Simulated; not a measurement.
# O6B2Tl6Se, a composed functional: a self-consistent calculation at fixed positions

Program: an electronic-structure code (development build), plane waves with its own PAW datasets. The cell is a crystal's, with a point defect. It was generated, and needn't be a real material.

## Input

Lengths are in Å, energies in eV and positions fractional. Keys for the starting density, mixing and convergence are left out.

```yaml
crystal:
  lattice:
    - [9.692211, 0.06681, 0.132174]
    - [-4.788247, 8.358557, 0.010343]
    - [0.053796, 0.03592, 3.941776]
  atoms:
    - { symbol: O, position: [0.571948, 0.167995, 0.282115] }
    - { symbol: O, position: [0.408221, 0.566648, 0.774398] }
    - { symbol: O, position: [0.85797, 0.427173, 0.277286] }
    - { symbol: O, position: [0.414056, 0.829154, 0.751998] }
    - { symbol: O, position: [0.60005, 0.430006, 0.235962] }
    - { symbol: O, position: [0.14694, 0.594407, 0.732702] }
    - { symbol: B, position: [0.6677, 0.341539, 0.243918] }
    - { symbol: B, position: [0.329822, 0.672706, 0.738256] }
    - { symbol: Tl, position: [0.313813, 0.371482, 0.253435] }
    - { symbol: Tl, position: [0.933339, 0.295314, 0.747732] }
    - { symbol: Tl, position: [0.655475, 0.940523, 0.270489] }
    - { symbol: Tl, position: [0.714721, 0.650289, 0.736676] }
    - { symbol: Tl, position: [0.072612, 0.696849, 0.249621] }
    - { symbol: Tl, position: [0.342212, 0.049295, 0.733919] }
    - { symbol: Se, position: [0.057741, 0.000471, 0.437938] }
kpoints:
  mp_grid: { grid: [2, 2, 5], shift: [0.0, 0.5, 0.5] }
magnetization:
  spin_polarized: false
scf:
  occupations: { method: methfessel_paxton, width: 0.0117 }
  lower_state_search: "off"
hamiltonian:
  pseudopotentials: { kind: paw }
  xc: { exchange: r2scan, correlation: pbe }
basis:
  ecutwfc: 500
```

## Result

- Free energy: -77943.4141 eV per cell, -5196.2276 eV per atom (its zero depends on the PAW datasets)
- Energy extrapolated to zero smearing: -77943.4141 eV per cell
- Valence electrons: 136
- k-points at the start of the run: 10
- Spin: not polarised

Electrons near each atom are the smooth valence density's integral over a sphere (radii in Å: O 0.95, B 1.15, Tl 1.40, Se 1.40). The spheres may overlap, only waves up to 11 Å⁻¹ are summed, and the values aren't ionic charges.

| Atom | Electrons |
|---|---|
| O 1 | 5.72 |
| O 2 | 5.68 |
| O 3 | 5.65 |
| O 4 | 5.87 |
| O 5 | 5.90 |
| O 6 | 5.69 |
| B 7 | 4.55 |
| B 8 | 4.41 |
| Tl 9 | 11.13 |
| Tl 10 | 11.12 |
| Tl 11 | 11.10 |
| Tl 12 | 11.12 |
| Tl 13 | 11.12 |
| Tl 14 | 11.14 |
| Se 15 | 14.79 |

Long-wave Fourier components of the smooth valence density, as its integral over the cell times exp(-iG·r), in electrons:

| h k l | d, Å | Re | Im |
|---|---|---|---|
| 1 0 0 | 8.440 | 0.04 | -5.59 |
| 0 1 0 | 8.390 | -2.49 | 2.18 |
| 1 -1 0 | 8.342 | -2.92 | -6.29 |
| 1 1 0 | 4.873 | 2.24 | -4.06 |
| 2 -1 0 | 4.844 | -7.22 | -6.90 |
| 1 -2 0 | 4.816 | 1.88 | -3.41 |
| 2 0 0 | 4.220 | 4.92 | -6.10 |
| 0 2 0 | 4.195 | 13.8 | 0.04 |
| 2 -2 0 | 4.171 | 10.7 | -6.84 |
| 0 0 1 | 3.940 | -15.8 | -4.67 |
| 1 0 1 | 3.616 | -0.01 | -0.27 |
| 0 1 1 | 3.591 | -24.5 | -2.14 |
| 1 -1 1 | 3.583 | -19.9 | -0.01 |
| 1 -1 -1 | 3.543 | 3.93 | 9.35 |

This state isn't known to be the ground state.
